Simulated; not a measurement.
# SnAs2Mg6K2, r2SCAN: a self-consistent calculation at fixed positions

Program: an electronic-structure code (development build), plane waves with its own PAW datasets. The cell is a known structure type with other elements put in, at an estimated volume. It was generated, and needn't be a real material.

## Input

Lengths are in Å, energies in eV and positions fractional. Keys for the starting density, mixing and convergence are left out.

```yaml
crystal:
  lattice:
    - [3.253091, 5.634516, 0.0]
    - [-3.253091, 5.634516, 0.0]
    - [0.0, 0.0, 6.977897]
  atoms:
    - { symbol: Sn, position: [0.0, 0.0, 0.0] }
    - { symbol: As, position: [0.3333, 0.3334, 0.0665] }
    - { symbol: As, position: [0.6667, 0.6666, 0.9335] }
    - { symbol: Mg, position: [0.1163, 0.2205, 0.2262] }
    - { symbol: Mg, position: [0.6632, 0.1163, 0.2262] }
    - { symbol: Mg, position: [0.2205, 0.6632, 0.2262] }
    - { symbol: Mg, position: [0.8837, 0.7795, 0.7738] }
    - { symbol: Mg, position: [0.3368, 0.8837, 0.7738] }
    - { symbol: Mg, position: [0.7795, 0.3368, 0.7738] }
    - { symbol: K, position: [0.3333, 0.3334, 0.6033] }
    - { symbol: K, position: [0.6667, 0.6666, 0.3967] }
kpoints:
  mp_grid: { grid: [3, 3, 3], shift: [0.0, 0.0, 0.5] }
magnetization:
  spin_polarized: false
scf:
  occupations: { method: fermi_dirac }
  lower_state_search: "off"
hamiltonian:
  pseudopotentials: { kind: paw }
  xc: r2scan
basis:
  ecutwfc: 500
```

## Result

- Free energy: -30403.5323 eV per cell, -2763.9575 eV per atom (its zero depends on the PAW datasets)
- Energy extrapolated to zero smearing: -30403.4474 eV per cell
- Valence electrons: 122
- k-points at the start of the run: 14
- Spin: not polarised

Electrons near each atom are the smooth valence density's integral over a sphere (radii in Å: Sn 1.40, As 1.40, Mg 1.40, K 1.40). The spheres may overlap, only waves up to 11 Å⁻¹ are summed, and the values aren't ionic charges.

| Atom | Electrons |
|---|---|
| Sn 1 | 12.90 |
| As 2 | 14.53 |
| As 3 | 14.53 |
| Mg 4 | 9.30 |
| Mg 5 | 9.30 |
| Mg 6 | 9.30 |
| Mg 7 | 9.30 |
| Mg 8 | 9.30 |
| Mg 9 | 9.30 |
| K 10 | 7.94 |
| K 11 | 7.94 |

Long-wave Fourier components of the smooth valence density, as its integral over the cell times exp(-iG·r), in electrons:

| h k l | d, Å | Re | Im |
|---|---|---|---|
| 0 0 1 | 6.978 | 33.8 | 0.00 |
| 0 1 0 | 5.635 | -1.54 | 0.00 |
| 1 0 0 | 5.635 | -1.52 | 0.00 |
| 1 1 0 | 5.635 | -1.52 | 0.00 |
| 0 1 1 | 4.384 | -9.40 | 0.00 |
| 0 1 -1 | 4.384 | 20.4 | 0.00 |
| 1 0 1 | 4.384 | -9.40 | 0.00 |
| 1 0 -1 | 4.384 | 20.4 | 0.00 |
| 1 1 1 | 4.384 | 20.4 | 0.00 |
| 1 1 -1 | 4.384 | -9.40 | 0.00 |
| 0 0 2 | 3.489 | -15.6 | 0.00 |
| 1 -1 0 | 3.253 | 25.1 | 0.00 |
| 2 1 0 | 3.253 | 25.1 | 0.00 |
| 1 2 0 | 3.253 | 25.1 | 0.00 |

This state isn't known to be the ground state.
